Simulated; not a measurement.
# Ba3Tm4O9, PBE: a self-consistent calculation at fixed positions

Program: an electronic-structure code (development build), plane waves with its own PAW datasets. The cell matches entry 2002469 of the Crystallography Open Database, at 1.025 times its volume per atom.

## Input

Lengths are in Å, energies in eV and positions fractional. Keys for the starting density, mixing and convergence are left out.

```yaml
crystal:
  lattice:
    - [3.052876, 5.287734, 0.0]
    - [-3.052876, 5.287734, 0.0]
    - [0.0, -3.525156, 8.387969]
  atoms:
    - { symbol: Ba, position: [0.0, 0.0, 0.0] }
    - { symbol: Ba, position: [0.1628, 0.1628, 0.4884] }
    - { symbol: Ba, position: [0.5771, 0.5771, 0.7313] }
    - { symbol: Tm, position: [0.4251, 0.4251, 0.2753] }
    - { symbol: Tm, position: [0.8658, 0.8658, 0.5974] }
    - { symbol: Tm, position: [0.7382, 0.7382, 0.2146] }
    - { symbol: Tm, position: [0.3015, 0.3015, 0.9045] }
    - { symbol: O, position: [0.142, 0.019, 0.744] }
    - { symbol: O, position: [0.583, 0.142, 0.744] }
    - { symbol: O, position: [0.019, 0.583, 0.744] }
    - { symbol: O, position: [0.125, 0.573, 0.411] }
    - { symbol: O, position: [0.713, 0.125, 0.411] }
    - { symbol: O, position: [0.573, 0.713, 0.411] }
    - { symbol: O, position: [0.038, 0.435, 0.084] }
    - { symbol: O, position: [0.611, 0.038, 0.084] }
    - { symbol: O, position: [0.435, 0.611, 0.084] }
kpoints:
  mp_grid: { grid: [4, 4, 2], shift: [0.0, 0.0, 0.5] }
magnetization:
  spin_polarized: false
scf:
  occupations: { method: fermi_dirac }
  lower_state_search: "off"
hamiltonian:
  pseudopotentials: { kind: paw }
  xc: pbe
basis:
  ecutwfc: 420
```

## Result

- Free energy: -74623.8936 eV per cell, -4663.9934 eV per atom (its zero depends on the PAW datasets)
- Energy extrapolated to zero smearing: -74623.0224 eV per cell
- Valence electrons: 176
- k-points at the start of the run: 16
- Spin: not polarised

Electrons near each atom are the smooth valence density's integral over a sphere (radii in Å: Ba 1.40, Tm 1.40, O 0.95). The spheres may overlap, only waves up to 11 Å⁻¹ are summed, and the values aren't ionic charges.

| Atom | Electrons |
|---|---|
| Ba 1 | 7.45 |
| Ba 2 | 7.42 |
| Ba 3 | 7.39 |
| Tm 4 | 21.05 |
| Tm 5 | 21.12 |
| Tm 6 | 21.04 |
| Tm 7 | 21.00 |
| O 8 | 5.66 |
| O 9 | 5.66 |
| O 10 | 5.66 |
| O 11 | 5.64 |
| O 12 | 5.64 |
| O 13 | 5.64 |
| O 14 | 5.65 |
| O 15 | 5.65 |
| O 16 | 5.65 |

Long-wave Fourier components of the smooth valence density, as the integral over the cell of the density times exp(-iG·r), in electrons:

| h k l | d, Å | Re | Im |
|---|---|---|---|
| 0 0 1 | 8.388 | 0.14 | -10.5 |
| 0 1 0 | 5.175 | -10.0 | 5.95 |
| 1 0 0 | 5.175 | -10.0 | 5.95 |
| 1 1 -1 | 5.175 | -10.0 | -5.95 |
| 1 1 0 | 4.875 | -24.3 | 43.5 |
| 0 1 -1 | 4.875 | -24.3 | -43.5 |
| 1 0 -1 | 4.875 | -24.3 | -43.5 |
| 0 0 2 | 4.194 | -16.4 | -3.54 |
| 0 1 1 | 4.048 | 2.08 | 4.43 |
| 1 0 1 | 4.048 | 2.08 | 4.43 |
| 1 1 -2 | 4.048 | 2.08 | -4.43 |
| 1 1 1 | 3.646 | -12.7 | -5.80 |
| 0 1 -2 | 3.646 | -12.7 | 5.80 |
| 1 0 -2 | 3.646 | -12.7 | 5.80 |

This state isn't known to be the ground state. Spin polarisation was switched off, and a magnetic state may lie much lower.
